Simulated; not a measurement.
# Mo8, a composed functional: a self-consistent calculation at fixed positions

Program: an electronic-structure code (development build), plane waves with its own PAW datasets. The cell is strained, with displaced atoms. It was generated, and needn't be a real material.

## Input

Lengths are in Å, energies in eV and positions fractional. Keys for the starting density, mixing and convergence are left out.

```yaml
crystal:
  lattice:
    - [1.577067, 1.571786, 4.726676]
    - [4.728903, -1.579851, 1.579013]
    - [3.142674, 3.141379, -3.146566]
  atoms:
    - { symbol: Mo, position: [0.010263, 0.001484, 0.997075] }
    - { symbol: Mo, position: [0.003381, 0.995648, 0.501898] }
    - { symbol: Mo, position: [0.005878, 0.494089, 0.244307] }
    - { symbol: Mo, position: [0.001533, 0.493765, 0.755214] }
    - { symbol: Mo, position: [0.500611, 0.496684, 0.998954] }
    - { symbol: Mo, position: [0.502981, 0.493057, 0.499349] }
    - { symbol: Mo, position: [0.492557, 0.006211, 0.253564] }
    - { symbol: Mo, position: [0.499264, 0.996228, 0.753747] }
kpoints:
  mp_grid: { grid: [3, 3, 2], shift: [0, 0, 0] }
magnetization:
  spin_polarized: false
scf:
  occupations: { method: fermi_dirac, width: 0.0223 }
hamiltonian:
  pseudopotentials: { kind: paw }
  xc: { exchange: pbe, correlation: pbe, exx: { coeff: 0.053 } }
basis:
  ecutwfc: 420
```

## Result

The hybrid ran on the mesh above. Its free energy and density were then corrected to a 4×4×4 mesh, by adding the change that a PBE run showed between the two meshes.

- Free energy: -39650.6092 eV per cell, -4956.3261 eV per atom (its zero depends on the PAW datasets)
- Valence electrons: 112
- k-points at the start of the run: 10
- Spin: not polarised

Electrons near each atom are the smooth valence density's integral over a sphere (radii in Å: Mo 1.40). The spheres may overlap, only waves up to 11 Å⁻¹ are summed, and the values aren't ionic charges.

| Atom | Electrons |
|---|---|
| Mo 1 | 12.88 |
| Mo 2 | 12.85 |
| Mo 3 | 12.86 |
| Mo 4 | 12.88 |
| Mo 5 | 12.87 |
| Mo 6 | 12.85 |
| Mo 7 | 12.88 |
| Mo 8 | 12.86 |

Long-wave Fourier components of the smooth valence density, as its integral over the cell times exp(-iG·r), in electrons:

| h k l | d, Å | Re | Im |
|---|---|---|---|
| 0 0 1 | 5.133 | 0.79 | 0.37 |
| 1 1 0 | 4.459 | -0.02 | -0.97 |
| 0 1 0 | 4.459 | 0.01 | -1.46 |
| 1 0 0 | 4.453 | -0.02 | -1.71 |
| 0 1 1 | 3.982 | -1.28 | 0.14 |
| 1 0 -1 | 3.982 | 1.32 | -0.85 |
| 1 1 -1 | 3.369 | -1.07 | -1.07 |
| 1 1 1 | 3.364 | -0.18 | -0.48 |
| 0 1 -1 | 2.969 | -0.05 | -0.33 |
| 1 0 1 | 2.966 | -0.02 | -0.24 |
| 1 -1 -1 | 2.686 | 0.06 | 0.07 |
| 1 2 0 | 2.575 | -0.01 | -0.45 |
| 2 1 0 | 2.572 | -0.07 | -0.43 |
| 1 -1 0 | 2.572 | 0.02 | -0.86 |

This state isn't known to be the ground state.
